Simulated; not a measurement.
# Ag4Mg4Sb4, a composed functional: a self-consistent calculation at fixed positions

Program: an electronic-structure code (development build), plane waves with its own PAW datasets. The cell is strained, with displaced atoms. It was generated, and needn't be a real material.

## Input

Lengths are in Å, energies in eV and positions fractional. Keys for the starting density, mixing and convergence are left out.

```yaml
crystal:
  lattice:
    - [-3.694609, 3.26378, 6.824628]
    - [3.376441, -3.393908, 6.730608]
    - [3.483746, 3.277065, -0.112074]
  atoms:
    - { symbol: Ag, position: [0.077413, 0.127907, 0.471261] }
    - { symbol: Ag, position: [0.10917, 0.626395, 0.96429] }
    - { symbol: Ag, position: [0.602491, 0.121303, 0.952698] }
    - { symbol: Ag, position: [0.632825, 0.627806, 0.506567] }
    - { symbol: Mg, position: [0.234668, 0.285008, 0.951156] }
    - { symbol: Mg, position: [0.290957, 0.75212, 0.542958] }
    - { symbol: Mg, position: [0.740912, 0.271251, 0.469429] }
    - { symbol: Mg, position: [0.758346, 0.721769, 0.927895] }
    - { symbol: Sb, position: [0.994653, 0.999152, 0.0113] }
    - { symbol: Sb, position: [0.009225, 0.492921, 0.468496] }
    - { symbol: Sb, position: [0.48763, 0.013257, 0.512624] }
    - { symbol: Sb, position: [0.516544, 0.525617, 0.025905] }
kpoints:
  mp_grid: { grid: [3, 3, 4], shift: [0.5, 0.5, 0.5] }
magnetization:
  spin_polarized: false
scf:
  occupations: { method: gaussian, width: 0.0153 }
  lower_state_search: "off"
hamiltonian:
  pseudopotentials: { kind: paw }
  xc: { exchange: { pbe: 0.16, b88: 0.84 }, correlation: lyp }
basis:
  ecutwfc: 420
```

## Result

- Free energy: -64110.4948 eV per cell, -5342.5412 eV per atom (its zero depends on the PAW datasets)
- Energy extrapolated to zero smearing: -64110.4945 eV per cell
- Valence electrons: 176
- k-points at the start of the run: 18
- Spin: not polarised

Electrons near each atom are the smooth valence density's integral over a sphere (radii in Å: Ag 1.40, Mg 1.40, Sb 1.40). The spheres may overlap, only waves up to 11 Å⁻¹ are summed, and the values aren't ionic charges.

| Atom | Electrons |
|---|---|
| Ag 1 | 18.16 |
| Ag 2 | 18.11 |
| Ag 3 | 18.12 |
| Ag 4 | 18.23 |
| Mg 5 | 8.75 |
| Mg 6 | 8.73 |
| Mg 7 | 8.77 |
| Mg 8 | 8.88 |
| Sb 9 | 13.11 |
| Sb 10 | 13.13 |
| Sb 11 | 13.14 |
| Sb 12 | 13.16 |

Long-wave Fourier components of the smooth valence density, as the integral over the cell of the density times exp(-iG·r), in electrons:

| h k l | d, Å | Re | Im |
|---|---|---|---|
| 1 0 0 | 7.948 | 1.90 | 4.65 |
| 0 1 0 | 7.818 | -4.14 | 1.07 |
| 1 1 0 | 6.771 | -1.47 | -5.42 |
| 1 -1 0 | 4.846 | -0.64 | 2.34 |
| 0 0 1 | 4.770 | -1.51 | 8.73 |
| 1 0 -1 | 4.235 | 0.26 | 3.17 |
| 2 1 0 | 4.120 | 7.94 | 1.22 |
| 0 1 1 | 4.112 | -7.86 | 4.90 |
| 1 2 0 | 4.065 | 9.34 | 3.68 |
| 0 1 -1 | 4.033 | 4.56 | 1.67 |
| 1 1 -1 | 3.987 | 15.9 | 65.9 |
| 2 0 0 | 3.974 | 26.9 | -54.8 |
| 1 0 1 | 3.959 | 1.01 | -8.43 |
| 0 2 0 | 3.909 | 11.9 | -60.3 |

This state isn't known to be the ground state.
